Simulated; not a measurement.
# C4SiH8, PBE: a self-consistent calculation at fixed positions

Program: an electronic-structure code (development build), plane waves with its own PAW datasets. The system is an isolated atom, molecule or cluster in a periodic box.

## Input

Lengths are in Å, energies in eV and positions fractional. Keys for the starting density, mixing and convergence are left out.

```yaml
crystal:
  lattice:
    - [15.534069, 0.0, 0.0]
    - [0.0, 16.619931, 0.0]
    - [0.0, 0.0, 14.366732]
  atoms:
    - { symbol: C, position: [0.612902058, 0.390356167, 0.487538553] }
    - { symbol: C, position: [0.618187183, 0.46631177, 0.464007713] }
    - { symbol: C, position: [0.595526713, 0.52985049, 0.538394251] }
    - { symbol: Si, position: [0.478142426, 0.548294514, 0.540857134] }
    - { symbol: C, position: [0.433707256, 0.613905983, 0.479400233] }
    - { symbol: H, position: [0.594435772, 0.371856419, 0.555078312] }
    - { symbol: H, position: [0.626379387, 0.342298081, 0.440202987] }
    - { symbol: H, position: [0.633774588, 0.48297722, 0.395982226] }
    - { symbol: H, position: [0.616163256, 0.509635893, 0.604017774] }
    - { symbol: H, position: [0.628161826, 0.585070252, 0.521991993] }
    - { symbol: H, position: [0.424155444, 0.496216632, 0.598511185] }
    - { symbol: H, position: [0.366225412, 0.628673501, 0.48345198] }
    - { symbol: H, position: [0.473094498, 0.657701919, 0.436792679] }
kpoints:
  mp_grid: { grid: [1, 1, 1], shift: [0.0, 0.0, 0.0] }
magnetization:
  spin_polarized: false
scf:
  occupations: { method: fermi_dirac }
  lower_state_search: "off"
hamiltonian:
  pseudopotentials: { kind: paw }
  xc: pbe
basis:
  ecutwfc: 420
```

## Result

- Free energy: -1764.6724 eV per cell, -135.7440 eV per atom (its zero depends on the PAW datasets)
- Energy extrapolated to zero smearing: -1764.6724 eV per cell
- Valence electrons: 28
- k-points at the start of the run: 1
- Spin: not polarised

Electrons near each atom are the smooth valence density's integral over a sphere (radii in Å: C 1.06, Si 1.40, H 0.66). The spheres may overlap, only waves up to 11 Å⁻¹ are summed, and the values aren't ionic charges.

| Atom | Electrons |
|---|---|
| C 1 | 4.70 |
| C 2 | 4.67 |
| C 3 | 4.60 |
| Si 4 | 4.62 |
| C 5 | 4.41 |
| H 6 | 0.91 |
| H 7 | 0.90 |
| H 8 | 0.93 |
| H 9 | 0.92 |
| H 10 | 0.89 |
| H 11 | 0.73 |
| H 12 | 0.87 |
| H 13 | 0.81 |

Long-wave Fourier components of the smooth valence density, as its integral over the cell times exp(-iG·r), in electrons:

| h k l | d, Å | Re | Im |
|---|---|---|---|
| 0 1 0 | 16.620 | -23.6 | 1.59 |
| 1 0 0 | 15.534 | -22.5 | 7.19 |
| 0 0 1 | 14.367 | -26.1 | 0.36 |
| 1 1 0 | 11.349 | 23.2 | -8.56 |
| 1 -1 0 | 11.349 | 14.7 | -4.57 |
| 0 1 1 | 10.869 | 21.6 | -2.22 |
| 0 1 -1 | 10.869 | 22.3 | -0.79 |
| 1 0 1 | 10.547 | 21.3 | -7.24 |
| 1 0 -1 | 10.547 | 20.7 | -6.18 |
| 1 1 1 | 8.905 | -21.8 | 8.08 |
| 1 1 -1 | 8.905 | -21.5 | 7.93 |
| 1 -1 1 | 8.905 | -14.0 | 5.79 |
| 1 -1 -1 | 8.905 | -13.1 | 2.70 |
| 0 2 0 | 8.310 | 13.3 | -2.50 |

This state isn't known to be the ground state.
